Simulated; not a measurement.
# ReF6Rb2, PBE: a self-consistent calculation at fixed positions

Program: an electronic-structure code (development build), plane waves with its own PAW datasets. The cell is strained, with displaced atoms. It was generated, and needn't be a real material.

## Input

Lengths are in Å, energies in eV and positions fractional. Keys for the starting density, mixing and convergence are left out.

```yaml
crystal:
  lattice:
    - [3.002045, 5.214819, -0.203578]
    - [-3.203768, 5.331283, -0.209631]
    - [0.004765, -0.187812, 4.608772]
  atoms:
    - { symbol: Re, position: [0.972152, 0.037707, 0.051923] }
    - { symbol: F, position: [0.295273, 0.847114, 0.218462] }
    - { symbol: F, position: [0.808205, 0.329511, 0.193827] }
    - { symbol: F, position: [0.848163, 0.85427, 0.22986] }
    - { symbol: F, position: [0.134841, 0.16416, 0.807927] }
    - { symbol: F, position: [0.125212, 0.712148, 0.759688] }
    - { symbol: F, position: [0.681701, 0.167172, 0.772978] }
    - { symbol: Rb, position: [0.328889, 0.357124, 0.325608] }
    - { symbol: Rb, position: [0.686074, 0.663548, 0.721842] }
kpoints:
  mp_grid: { grid: [4, 4, 4], shift: [0.5, 0.5, 0.0] }
magnetization:
  spin_polarized: false
scf:
  occupations: { method: cold, width: 0.0457 }
  lower_state_search: "off"
hamiltonian:
  pseudopotentials: { kind: paw }
  xc: pbe
total_charge: 2
basis:
  ecutwfc: 420
```

## Result

- Free energy: -22267.5424 eV per cell, -2474.1714 eV per atom (its zero depends on the PAW datasets)
- Energy extrapolated to zero smearing: -22267.5389 eV per cell
- Valence electrons: 73
- k-points at the start of the run: 32
- Spin: not polarised

Electrons near each atom are the smooth valence density's integral over a sphere (radii in Å: Re 1.40, F 0.96, Rb 1.40). The spheres may overlap, only waves up to 11 Å⁻¹ are summed, and the values aren't ionic charges.

| Atom | Electrons |
|---|---|
| Re 1 | 14.45 |
| F 2 | 6.66 |
| F 3 | 6.80 |
| F 4 | 6.65 |
| F 5 | 6.63 |
| F 6 | 6.58 |
| F 7 | 6.64 |
| Rb 8 | 7.41 |
| Rb 9 | 7.41 |

Long-wave Fourier components of the smooth valence density, as its integral over the cell times exp(-iG·r), in electrons:

| h k l | d, Å | Re | Im |
|---|---|---|---|
| 0 1 0 | 5.433 | 13.2 | -2.22 |
| 1 1 0 | 5.258 | 16.4 | 1.02 |
| 1 0 0 | 5.256 | 15.9 | 3.69 |
| 0 0 1 | 4.598 | 14.0 | -2.44 |
| 1 1 -1 | 3.607 | 11.4 | -0.02 |
| 0 1 -1 | 3.583 | 11.9 | -0.91 |
| 1 0 -1 | 3.531 | 12.7 | 3.95 |
| 0 1 1 | 3.441 | 11.7 | -5.83 |
| 1 0 1 | 3.394 | 11.1 | 2.00 |
| 1 1 1 | 3.332 | 11.4 | -8.87 |
| 1 2 0 | 3.102 | 6.10 | -2.86 |
| 1 -1 0 | 3.101 | 6.15 | -0.23 |
| 2 1 0 | 3.003 | 6.01 | 1.11 |
| 0 2 0 | 2.716 | -11.5 | -0.23 |

This state isn't known to be the ground state.
